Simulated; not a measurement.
# SnH6K2O6, r2SCAN: a self-consistent calculation at fixed positions

Program: an electronic-structure code (development build), plane waves with its own PAW datasets. The cell is strained, with displaced atoms. It was generated, and needn't be a real material.

## Input

Lengths are in Å, energies in eV and positions fractional. Keys for the starting density, mixing and convergence are left out.

```yaml
crystal:
  lattice:
    - [3.257662, 1.920806, 4.235766]
    - [-3.218192, 1.941043, 4.196595]
    - [0.037261, -3.735275, 4.160217]
  atoms:
    - { symbol: Sn, position: [0.999447, 0.002023, 0.012017] }
    - { symbol: H, position: [0.23658, 0.354967, 0.800892] }
    - { symbol: H, position: [0.809702, 0.242722, 0.351778] }
    - { symbol: H, position: [0.358707, 0.798663, 0.236435] }
    - { symbol: H, position: [0.763685, 0.647514, 0.194064] }
    - { symbol: H, position: [0.202743, 0.767847, 0.630407] }
    - { symbol: H, position: [0.643268, 0.203142, 0.762565] }
    - { symbol: K, position: [0.280768, 0.30189, 0.284322] }
    - { symbol: K, position: [0.702724, 0.717432, 0.718482] }
    - { symbol: O, position: [0.29596, 0.1753, 0.787068] }
    - { symbol: O, position: [0.795984, 0.290264, 0.172466] }
    - { symbol: O, position: [0.171321, 0.804433, 0.28962] }
    - { symbol: O, position: [0.68882, 0.826022, 0.209452] }
    - { symbol: O, position: [0.208025, 0.701767, 0.816493] }
    - { symbol: O, position: [0.819117, 0.207998, 0.689151] }
kpoints:
  mp_grid: { grid: [4, 4, 4], shift: [0.0, 0.5, 0.5] }
magnetization:
  spin_polarized: false
scf:
  occupations: { method: methfessel_paxton, width: 0.0164 }
  lower_state_search: "off"
hamiltonian:
  pseudopotentials: { kind: paw }
  xc: r2scan
basis:
  ecutwfc: 500
```

## Result

- Free energy: -12636.4893 eV per cell, -842.4326 eV per atom (its zero depends on the PAW datasets)
- Energy extrapolated to zero smearing: -12636.4893 eV per cell
- Valence electrons: 74
- k-points at the start of the run: 32
- Spin: not polarised

Electrons near each atom are the smooth valence density's integral over a sphere (radii in Å: Sn 1.40, H 0.66, K 1.40, O 0.95). The spheres may overlap, only waves up to 11 Å⁻¹ are summed, and the values aren't ionic charges.

| Atom | Electrons |
|---|---|
| Sn 1 | 12.86 |
| H 2 | 1.06 |
| H 3 | 1.05 |
| H 4 | 0.98 |
| H 5 | 1.07 |
| H 6 | 1.00 |
| H 7 | 1.11 |
| K 8 | 7.86 |
| K 9 | 7.86 |
| O 10 | 5.89 |
| O 11 | 5.95 |
| O 12 | 5.93 |
| O 13 | 5.88 |
| O 14 | 5.86 |
| O 15 | 5.88 |

Long-wave Fourier components of the smooth valence density, as its integral over the cell times exp(-iG·r), in electrons:

| h k l | d, Å | Re | Im |
|---|---|---|---|
| 1 0 0 | 5.161 | 11.7 | -0.20 |
| 0 1 0 | 5.144 | 12.4 | -0.16 |
| 0 0 1 | 5.128 | 11.9 | -0.78 |
| 1 1 0 | 4.253 | 8.73 | -0.53 |
| 1 0 1 | 4.201 | 8.19 | -1.46 |
| 1 1 1 | 4.197 | 11.4 | -1.17 |
| 0 1 1 | 4.145 | 8.04 | -0.41 |
| 0 1 -1 | 3.272 | 8.52 | 0.99 |
| 1 0 -1 | 3.253 | 8.29 | 1.15 |
| 1 -1 0 | 3.238 | 8.25 | 1.59 |
| 1 1 -1 | 2.776 | 5.49 | 0.56 |
| 2 1 1 | 2.769 | 4.39 | -1.73 |
| 1 -1 1 | 2.751 | 6.45 | -0.60 |
| 1 2 1 | 2.747 | 3.88 | -1.95 |

This state isn't known to be the ground state.
